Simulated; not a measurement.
# Mn4Ge4Y4, r2SCAN: a self-consistent calculation at fixed positions

Program: an electronic-structure code (development build), plane waves with its own PAW datasets. The cell is strained, with displaced atoms. It was generated, and needn't be a real material.

## Input

Lengths are in Å, energies in eV and positions fractional. Keys for the starting density, mixing and convergence are left out.

```yaml
crystal:
  lattice:
    - [7.146949, -0.011681, 0.020931]
    - [-0.006812, 4.000636, -0.079458]
    - [0.02428, -0.158064, 8.319186]
  atoms:
    - { symbol: Mn, position: [0.152271, 0.248179, 0.053863] }
    - { symbol: Mn, position: [0.350386, 0.757633, 0.555287] }
    - { symbol: Mn, position: [0.653925, 0.250765, 0.445266] }
    - { symbol: Mn, position: [0.84876, 0.7574, 0.948868] }
    - { symbol: Ge, position: [0.271984, 0.263296, 0.367802] }
    - { symbol: Ge, position: [0.229428, 0.74412, 0.865596] }
    - { symbol: Ge, position: [0.769239, 0.251043, 0.132237] }
    - { symbol: Ge, position: [0.734991, 0.746394, 0.633512] }
    - { symbol: "Y", position: [0.027997, 0.248164, 0.681989] }
    - { symbol: "Y", position: [0.470206, 0.743591, 0.18372] }
    - { symbol: "Y", position: [0.522138, 0.243117, 0.81739] }
    - { symbol: "Y", position: [0.976495, 0.745044, 0.319522] }
kpoints:
  mp_grid: { grid: [3, 5, 2], shift: [0.5, 0.5, 0.5] }
magnetization:
  spin_polarized: false
scf:
  occupations: { method: fermi_dirac }
  lower_state_search: "off"
hamiltonian:
  pseudopotentials: { kind: paw }
  xc: r2scan
basis:
  ecutwfc: 500
```

## Result

- Free energy: -48267.4031 eV per cell, -4022.2836 eV per atom (its zero depends on the PAW datasets)
- Energy extrapolated to zero smearing: -48267.1549 eV per cell
- Valence electrons: 160
- k-points at the start of the run: 15
- Spin: not polarised

Electrons near each atom are the smooth valence density's integral over a sphere (radii in Å: Mn 1.40, Ge 1.40, Y 1.40). The spheres may overlap, only waves up to 11 Å⁻¹ are summed, and the values aren't ionic charges.

| Atom | Electrons |
|---|---|
| Mn 1 | 14.29 |
| Mn 2 | 14.30 |
| Mn 3 | 14.28 |
| Mn 4 | 14.28 |
| Ge 5 | 13.14 |
| Ge 6 | 13.15 |
| Ge 7 | 13.13 |
| Ge 8 | 13.12 |
| Y 9 | 8.87 |
| Y 10 | 8.87 |
| Y 11 | 8.87 |
| Y 12 | 8.87 |

Long-wave Fourier components of the smooth valence density, as the integral over the cell of the density times exp(-iG·r), in electrons:

| h k l | d, Å | Re | Im |
|---|---|---|---|
| 0 0 1 | 8.314 | -0.13 | 0.02 |
| 1 0 0 | 7.147 | 0.24 | -0.47 |
| 1 0 1 | 5.435 | 19.5 | 0.12 |
| 1 0 -1 | 5.404 | 18.8 | -0.32 |
| 0 0 2 | 4.157 | 14.9 | -0.26 |
| 0 1 0 | 3.998 | -0.57 | 0.00 |
| 0 1 -1 | 3.659 | 24.7 | -1.41 |
| 1 0 2 | 3.603 | 16.1 | 0.47 |
| 1 0 -2 | 3.584 | -15.2 | 1.12 |
| 2 0 0 | 3.573 | -32.8 | 1.24 |
| 0 1 1 | 3.550 | -23.3 | 1.21 |
| 1 -1 0 | 3.494 | 0.00 | 0.42 |
| 1 1 0 | 3.485 | 0.05 | 1.26 |
| 2 0 1 | 3.290 | 0.26 | -0.35 |

This state isn't known to be the ground state. Spin polarisation was switched off, and a magnetic state may lie much lower.
